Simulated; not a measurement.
# Li2S2Rb2, RPBE: a self-consistent calculation at fixed positions

Program: an electronic-structure code (development build), plane waves with its own PAW datasets. The cell matches entry 7223669 of the Crystallography Open Database, at 1.039 times its volume per atom.

## Input

Lengths are in Å, energies in eV and positions fractional. Keys for the starting density, mixing and convergence are left out.

```yaml
crystal:
  lattice:
    - [4.48101073, 0.0, 0.0]
    - [0.0, 4.48101073, 0.0]
    - [0.0, 0.0, 7.34849295]
  atoms:
    - { symbol: Li, position: [0.0, 0.0, 0.0] }
    - { symbol: Li, position: [0.5, 0.5, 0.0] }
    - { symbol: S, position: [0.0, 0.5, 0.1798] }
    - { symbol: S, position: [0.5, 0.0, 0.8202] }
    - { symbol: Rb, position: [0.0, 0.5, 0.6576] }
    - { symbol: Rb, position: [0.5, 0.0, 0.3424] }
kpoints:
  mp_grid: { grid: [4, 4, 3], shift: [0.0, 0.0, 0.0] }
magnetization:
  spin_polarized: false
scf:
  occupations: { method: fermi_dirac }
  lower_state_search: "off"
hamiltonian:
  pseudopotentials: { kind: paw }
  xc: rpbe
basis:
  ecutwfc: 420
```

## Result

- Free energy: -8777.1228 eV per cell, -1462.8538 eV per atom (its zero depends on the PAW datasets)
- Energy extrapolated to zero smearing: -8777.1228 eV per cell
- Valence electrons: 36
- k-points at the start of the run: 12
- Spin: not polarised

Electrons near each atom are the smooth valence density's integral over a sphere (radii in Å: Li 1.40, S 1.32, Rb 1.40). The spheres may overlap, only waves up to 11 Å⁻¹ are summed, and the values aren't ionic charges.

| Atom | Electrons |
|---|---|
| Li 1 | 2.67 |
| Li 2 | 2.67 |
| S 3 | 5.32 |
| S 4 | 5.32 |
| Rb 5 | 7.49 |
| Rb 6 | 7.49 |

Long-wave Fourier components of the smooth valence density, as its integral over the cell times exp(-iG·r), in electrons:

| h k l | d, Å | Re | Im |
|---|---|---|---|
| 0 0 1 | 7.348 | 1.65 | 0.00 |
| 0 1 1 | 3.826 | 0.00 | -2.04 |
| 0 1 -1 | 3.826 | 0.00 | 2.04 |
| 1 0 1 | 3.826 | 0.00 | 2.04 |
| 1 0 -1 | 3.826 | 0.00 | -2.04 |
| 0 0 2 | 3.674 | -4.82 | 0.00 |
| 1 1 0 | 3.169 | -11.1 | 0.00 |
| 1 -1 0 | 3.169 | -11.1 | 0.00 |
| 1 1 1 | 2.910 | 5.97 | 0.00 |
| 1 1 -1 | 2.910 | 5.97 | 0.00 |
| 1 -1 1 | 2.910 | 5.97 | 0.00 |
| 1 -1 -1 | 2.910 | 5.97 | 0.00 |
| 0 1 2 | 2.841 | 0.00 | 10.8 |
| 0 1 -2 | 2.841 | 0.00 | -10.8 |

This state isn't known to be the ground state.
